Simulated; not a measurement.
# Te, a composed functional: a self-consistent calculation at fixed positions

Program: an electronic-structure code (development build), plane waves with its own PAW datasets. The system is an isolated atom, molecule or cluster in a periodic box.

## Input

Lengths are in Å, energies in eV and positions fractional. Keys for the starting density, mixing and convergence are left out.

```yaml
crystal:
  lattice:
    - [11.250817, 0.0, 0.0]
    - [0.0, 11.67976, 0.0]
    - [0.0, 0.0, 11.390374]
  atoms:
    - { symbol: Te, position: [0.35979, 0.350783, 0.741937] }
kpoints:
  mp_grid: { grid: [1, 1, 1], shift: [0.0, 0.0, 0.0] }
magnetization:
  spin_polarized: false
scf:
  occupations: { method: fermi_dirac, width: 0.0253 }
  lower_state_search: "off"
hamiltonian:
  pseudopotentials: { kind: paw }
  xc: { exchange: { rpw86: 0.46, slater: 0.54 }, correlation: lda }
basis:
  ecutwfc: 420
```

## Result

- Free energy: -6945.5741 eV per cell, -6945.5741 eV per atom (its zero depends on the PAW datasets)
- Energy extrapolated to zero smearing: -6945.5258 eV per cell
- Valence electrons: 16
- k-points at the start of the run: 1
- Spin: not polarised

Electrons near each atom are the smooth valence density's integral over a sphere (radii in Å: Te 1.40). The spheres may overlap, only waves up to 11 Å⁻¹ are summed, and the values aren't ionic charges.

| Atom | Electrons |
|---|---|
| Te 1 | 13.81 |

Long-wave Fourier components of the smooth valence density, as its integral over the cell times exp(-iG·r), in electrons:

| h k l | d, Å | Re | Im |
|---|---|---|---|
| 0 1 0 | 11.680 | -9.06 | -12.3 |
| 0 0 1 | 11.390 | -0.77 | 15.2 |
| 1 0 0 | 11.251 | -9.71 | -11.8 |
| 0 1 1 | 8.155 | 12.2 | -8.05 |
| 0 1 -1 | 8.155 | -11.3 | 9.24 |
| 1 1 0 | 8.103 | -3.58 | 14.2 |
| 1 -1 0 | 8.103 | 14.6 | -0.83 |
| 1 0 1 | 8.004 | 11.7 | -8.70 |
| 1 0 -1 | 8.004 | -10.8 | 9.83 |
| 1 1 1 | 6.603 | -13.4 | -4.11 |
| 1 1 -1 | 6.603 | 13.7 | 2.74 |
| 1 -1 1 | 6.603 | 0.08 | 14.0 |
| 1 -1 -1 | 6.603 | -1.50 | -13.9 |
| 0 2 0 | 5.840 | -4.05 | 12.9 |

This state isn't known to be the ground state.
